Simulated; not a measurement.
# Si8Tb2, a composed functional: a self-consistent calculation at fixed positions

Program: an electronic-structure code (development build), plane waves with its own PAW datasets. The cell is a known structure type with other elements put in, then strained and with its atoms displaced. It was generated, and needn't be a real material.

## Input

Lengths are in Å, energies in eV and positions fractional. Keys for the starting density, mixing and convergence are left out.

```yaml
crystal:
  lattice:
    - [6.444595, 0.029413, 0.081209]
    - [0.029413, 6.414025, 0.010964]
    - [0.054425, 0.007348, 4.332391]
  atoms:
    - { symbol: Si, position: [0.16379, 0.653479, 0.506833] }
    - { symbol: Si, position: [0.339396, 0.166446, 0.493252] }
    - { symbol: Si, position: [0.839474, 0.34317, 0.511207] }
    - { symbol: Si, position: [0.664419, 0.843234, 0.4912] }
    - { symbol: Si, position: [0.380132, 0.856832, 0.482506] }
    - { symbol: Si, position: [0.130164, 0.376497, 0.501313] }
    - { symbol: Si, position: [0.639487, 0.128449, 0.503865] }
    - { symbol: Si, position: [0.858705, 0.635978, 0.465424] }
    - { symbol: Tb, position: [0.005648, 0.982417, 0.999403] }
    - { symbol: Tb, position: [0.505381, 0.49767, 0.004619] }
kpoints:
  mp_grid: { grid: [3, 3, 4], shift: [0.0, 0.0, 0.5] }
magnetization:
  spin_polarized: false
scf:
  occupations: { method: gaussian, width: 0.0483 }
  lower_state_search: standard
hamiltonian:
  pseudopotentials: { kind: paw }
  xc: { exchange: r2scan, correlation: pbesol }
basis:
  ecutwfc: 500
```

## Result

- Free energy: -25035.9675 eV per cell, -2503.5967 eV per atom (its zero depends on the PAW datasets)
- Energy extrapolated to zero smearing: -25035.9620 eV per cell
- Valence electrons: 70
- k-points at the start of the run: 18
- Spin: not polarised

Electrons near each atom are the smooth valence density's integral over a sphere (radii in Å: Si 1.40, Tb 1.40). The spheres may overlap, only waves up to 11 Å⁻¹ are summed, and the values aren't ionic charges.

| Atom | Electrons |
|---|---|
| Si 1 | 4.88 |
| Si 2 | 4.67 |
| Si 3 | 4.87 |
| Si 4 | 5.12 |
| Si 5 | 4.84 |
| Si 6 | 5.04 |
| Si 7 | 4.92 |
| Si 8 | 4.93 |
| Tb 9 | 16.75 |
| Tb 10 | 16.76 |

Long-wave Fourier components of the smooth valence density, as its integral over the cell times exp(-iG·r), in electrons:

| h k l | d, Å | Re | Im |
|---|---|---|---|
| 1 0 0 | 6.443 | -0.17 | 0.39 |
| 0 1 0 | 6.414 | -0.51 | 1.82 |
| 1 1 0 | 4.566 | 22.2 | 1.06 |
| 1 -1 0 | 4.525 | 22.3 | -2.16 |
| 0 0 1 | 4.331 | 10.8 | -1.01 |
| 1 0 1 | 3.637 | 0.27 | 0.27 |
| 0 1 1 | 3.595 | 0.70 | 1.53 |
| 0 1 -1 | 3.584 | -0.40 | 0.78 |
| 1 0 -1 | 3.554 | -0.04 | -0.76 |
| 2 0 0 | 3.221 | 21.2 | -1.66 |
| 0 2 0 | 3.207 | 21.2 | 3.10 |
| 1 1 1 | 3.175 | 28.0 | 0.66 |
| 1 -1 1 | 3.153 | 27.5 | -3.27 |
| 1 1 -1 | 3.111 | 27.8 | 0.41 |

This state isn't known to be the ground state.
